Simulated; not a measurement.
# Zn2Pr2, r2SCAN +U: a self-consistent calculation at fixed positions

Program: an electronic-structure code (development build), plane waves with its own PAW datasets. The cell matches entry 1538771 of the Crystallography Open Database, at 0.983 times its volume per atom.

## Input

Lengths are in Å, energies in eV and positions fractional. Keys for the starting density, mixing and convergence are left out.

```yaml
crystal:
  lattice:
    - [3.66266671, 3.66266671, 0.0]
    - [3.66266671, -3.66266671, 0.0]
    - [0.0, 0.0, 3.66266671]
  atoms:
    - { symbol: Zn, position: [0.0, 0.5, 0.5] }
    - { symbol: Zn, position: [0.5, 0.0, 0.5] }
    - { symbol: Pr, position: [0.0, 0.0, 0.0] }
    - { symbol: Pr, position: [0.5, 0.5, 0.0] }
kpoints:
  mp_grid: { grid: [4, 4, 5], shift: [0.0, 0.0, 0.0] }
magnetization:
  spin_polarized: true
scf:
  occupations: { method: fermi_dirac }
hamiltonian:
  pseudopotentials: { kind: paw }
  xc: r2scan
  hubbard:
    projectors: all-electron-ortho-atomic
    sites: [{ species: Pr, l: f, u_eff: 3.54 }]
basis:
  ecutwfc: 500
```

## Result

- Free energy: -20549.4125 eV per cell, -5137.3531 eV per atom (its zero depends on the PAW datasets)
- Energy extrapolated to zero smearing: -20549.3700 eV per cell
- Valence electrons: 50
- k-points at the start of the run: 42 (the crystal's symmetry wasn't imposed)
- Spin: collinear
- Total spin moment of the cell: about 5.2 μB

Electrons near each atom are the smooth valence density's integral over a sphere (radii in Å: Zn 1.40, Pr 1.40). The spheres may overlap, only waves up to 11 Å⁻¹ are summed, and the values aren't ionic charges. The spin moments are the program's own, from other spheres that don't overlap.

| Atom | Electrons | Spin moment, μB |
|---|---|---|
| Zn 1 | 11.29 | 0.03 |
| Zn 2 | 11.29 | 0.03 |
| Pr 3 | 10.38 | 2.24 |
| Pr 4 | 10.38 | 2.24 |

Long-wave Fourier components of the smooth valence density, as its integral over the cell times exp(-iG·r), in electrons:

| h k l | d, Å | Re | Im |
|---|---|---|---|
| 0 0 1 | 3.663 | -4.56 | 0.00 |
| 1 1 0 | 3.663 | -4.55 | 0.00 |
| 1 -1 0 | 3.663 | -4.55 | 0.00 |
| 0 2 0 | 2.590 | 24.2 | 0.00 |
| 1 1 1 | 2.590 | 24.2 | 0.00 |
| 1 1 -1 | 2.590 | 24.2 | 0.00 |
| 1 -1 1 | 2.590 | 24.2 | 0.00 |
| 1 -1 -1 | 2.590 | 24.2 | 0.00 |
| 2 0 0 | 2.590 | 24.2 | 0.00 |
| 0 2 1 | 2.115 | -7.45 | 0.00 |
| 0 2 -1 | 2.115 | -7.45 | 0.00 |
| 2 0 1 | 2.115 | -7.45 | 0.00 |
| 2 0 -1 | 2.115 | -7.45 | 0.00 |
| 0 0 2 | 1.831 | 15.6 | 0.00 |

This state isn't known to be the ground state. An open f shell has many self-consistent states, and a run often ends in a higher one.
